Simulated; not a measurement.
# Sm2P4Ti2, PBE +U: a self-consistent calculation at fixed positions

Program: an electronic-structure code (development build), plane waves with its own PAW datasets. The cell is a known structure type with other elements put in, then strained and with its atoms displaced. It was generated, and needn't be a real material.

## Input

Lengths are in Å, energies in eV and positions fractional. Keys for the starting density, mixing and convergence are left out.

```yaml
crystal:
  lattice:
    - [0.006309, 3.927471, 0.012266]
    - [3.921929, 0.006309, -0.072441]
    - [2.147448, 1.935848, -10.050786]
  atoms:
    - { symbol: Sm, position: [0.081825, 0.118103, 0.770794], spin: 5.0 }
    - { symbol: Sm, position: [0.912299, 0.90345, 0.221766], spin: -5.0 }
    - { symbol: P, position: [0.359068, 0.362663, 0.319001], spin: 0.0 }
    - { symbol: P, position: [0.643396, 0.625962, 0.688419], spin: 0.0 }
    - { symbol: Ti, position: [0.727059, 0.239916, 0.518139], spin: 1.0 }
    - { symbol: Ti, position: [0.278085, 0.730135, 0.496392], spin: -1.0 }
    - { symbol: P, position: [0.507513, 0.013085, 0.991185], spin: 0.0 }
    - { symbol: P, position: [0.034468, 0.508899, 0.012425], spin: 0.0 }
kpoints:
  mp_grid: { grid: [5, 5, 2], shift: [0.5, 0.5, 0.0] }
magnetization:
  spin_polarized: true
scf:
  occupations: { method: fermi_dirac }
hamiltonian:
  pseudopotentials: { kind: paw }
  xc: pbe
  hubbard:
    projectors: all-electron-ortho-atomic
    sites:
      - { species: Sm, l: f, u_eff: 6.5 }
      - { species: Ti, l: d, u_eff: 4.16 }
basis:
  ecutwfc: 420
```

## Result

- Free energy: -24508.0187 eV per cell, -3063.5023 eV per atom (its zero depends on the PAW datasets)
- Energy extrapolated to zero smearing: -24507.9675 eV per cell
- Valence electrons: 76
- k-points at the start of the run: 26
- Spin: collinear
- Total spin moment of the cell: about 0.0 μB

Electrons near each atom are the smooth valence density's integral over a sphere (radii in Å: Sm 1.40, P 1.39, Ti 1.40). The spheres may overlap, only waves up to 11 Å⁻¹ are summed, and the values aren't ionic charges. The spin moments are the program's own, from other spheres that don't overlap.

| Atom | Electrons | Spin moment, μB |
|---|---|---|
| Sm 1 | 13.74 | 5.09 |
| Sm 2 | 13.69 | -5.09 |
| P 3 | 4.65 | 0.04 |
| P 4 | 4.74 | -0.04 |
| Ti 5 | 10.95 | 1.11 |
| Ti 6 | 10.94 | -1.11 |
| P 7 | 4.32 | -0.01 |
| P 8 | 4.33 | 0.00 |

Long-wave Fourier components of the smooth valence density, as its integral over the cell times exp(-iG·r), in electrons:

| h k l | d, Å | Re | Im |
|---|---|---|---|
| 0 0 1 | 10.015 | -12.6 | 1.12 |
| 0 0 2 | 5.008 | -2.13 | -2.80 |
| 0 1 1 | 3.874 | 15.2 | -0.33 |
| 1 0 0 | 3.859 | 12.0 | -0.02 |
| 1 0 1 | 3.849 | 12.3 | -0.24 |
| 0 1 0 | 3.821 | 12.1 | -1.39 |
| 0 1 2 | 3.436 | -8.77 | 0.74 |
| 1 0 -1 | 3.395 | 0.96 | 0.15 |
| 1 0 2 | 3.376 | -8.79 | -1.99 |
| 0 0 3 | 3.338 | -15.5 | 1.09 |
| 0 1 -1 | 3.327 | -5.78 | 0.69 |
| 0 1 3 | 2.855 | -12.7 | 0.43 |
| 1 0 -2 | 2.813 | -20.1 | 0.26 |
| 1 0 3 | 2.796 | -15.0 | -1.82 |

This state isn't known to be the ground state. An open f shell has many self-consistent states, and a run often ends in a higher one.
